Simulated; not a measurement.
# Sb4Na4Ti4O2, PBE +U: a self-consistent calculation at fixed positions

Program: an electronic-structure code (development build), plane waves with its own PAW datasets. The cell is strained, with displaced atoms. It was generated, and needn't be a real material.

## Input

Lengths are in Å, energies in eV and positions fractional. Keys for the starting density, mixing and convergence are left out.

```yaml
crystal:
  lattice:
    - [-0.030825, 8.38386, 0.200656]
    - [4.327225, -0.015412, 0.001445]
    - [2.168438, -2.303694, -8.254603]
  atoms:
    - { symbol: Sb, position: [0.898824, 0.097342, 0.742828] }
    - { symbol: Sb, position: [0.425534, 0.106255, 0.780956] }
    - { symbol: Sb, position: [0.582246, 0.845602, 0.237275] }
    - { symbol: Sb, position: [0.061462, 0.830411, 0.239509] }
    - { symbol: Na, position: [0.865341, 0.296812, 0.361728] }
    - { symbol: Na, position: [0.324416, 0.322679, 0.391979] }
    - { symbol: Na, position: [0.660051, 0.652931, 0.659204] }
    - { symbol: Na, position: [0.173328, 0.697931, 0.638004] }
    - { symbol: Ti, position: [0.241713, 0.034289, 0.983456], spin: 1.0 }
    - { symbol: Ti, position: [0.759844, 0.020954, 0.012061], spin: 1.0 }
    - { symbol: Ti, position: [0.008576, 0.505796, 0.003777], spin: -1.0 }
    - { symbol: Ti, position: [0.517566, 0.473026, 0.019808], spin: -1.0 }
    - { symbol: O, position: [0.274607, 0.531406, 0.998379] }
    - { symbol: O, position: [0.766405, 0.501263, 0.012838] }
kpoints:
  mp_grid: { grid: [3, 4, 3], shift: [0.0, 0.5, 0.0] }
magnetization:
  spin_polarized: true
scf:
  occupations: { method: fermi_dirac }
hamiltonian:
  pseudopotentials: { kind: paw }
  xc: pbe
  hubbard:
    projectors: all-electron-ortho-atomic
    sites: [{ species: Ti, l: d, u_eff: 6.54 }]
basis:
  ecutwfc: 420
```

## Result

- Free energy: -43007.5563 eV per cell, -3071.9683 eV per atom (its zero depends on the PAW datasets)
- Energy extrapolated to zero smearing: -43007.4962 eV per cell
- Valence electrons: 156
- k-points at the start of the run: 18
- Spin: collinear
- Total spin moment of the cell: about -1.1 μB

Electrons near each atom are the smooth valence density's integral over a sphere (radii in Å: Sb 1.40, Na 1.40, Ti 1.40, O 0.95). The spheres may overlap, only waves up to 11 Å⁻¹ are summed, and the values aren't ionic charges. The spin moments are the program's own, from other spheres that don't overlap.

| Atom | Electrons | Spin moment, μB |
|---|---|---|
| Sb 1 | 13.27 | -0.12 |
| Sb 2 | 13.37 | -0.06 |
| Sb 3 | 13.32 | -0.06 |
| Sb 4 | 13.36 | -0.07 |
| Na 5 | 8.31 | -0.01 |
| Na 6 | 8.26 | -0.01 |
| Na 7 | 8.33 | -0.01 |
| Na 8 | 8.28 | 0.00 |
| Ti 9 | 10.81 | 1.10 |
| Ti 10 | 10.91 | 0.95 |
| Ti 11 | 10.93 | -1.25 |
| Ti 12 | 10.97 | -0.79 |
| O 13 | 5.74 | 0.01 |
| O 14 | 5.77 | 0.00 |

Long-wave Fourier components of the smooth valence density, as its integral over the cell times exp(-iG·r), in electrons:

| h k l | d, Å | Re | Im |
|---|---|---|---|
| 0 0 1 | 8.198 | 37.4 | -0.13 |
| 1 0 0 | 8.023 | 1.84 | 2.70 |
| 1 0 -1 | 6.809 | -4.44 | 5.38 |
| 1 0 1 | 5.047 | -0.64 | -1.32 |
| 0 1 0 | 4.185 | 7.20 | 1.86 |
| 0 1 1 | 4.183 | 11.6 | 5.40 |
| 1 0 -2 | 4.175 | -7.11 | -5.61 |
| 2 0 -1 | 4.106 | 17.7 | 5.59 |
| 0 0 2 | 4.099 | -2.39 | -2.35 |
| 2 0 0 | 4.012 | 0.65 | 2.70 |
| 1 -1 -1 | 3.839 | -4.73 | -4.29 |
| 1 1 0 | 3.817 | 1.99 | 3.57 |
| 1 -1 0 | 3.612 | 0.53 | 0.00 |
| 1 1 1 | 3.591 | -0.73 | 3.00 |

This state isn't known to be the ground state.
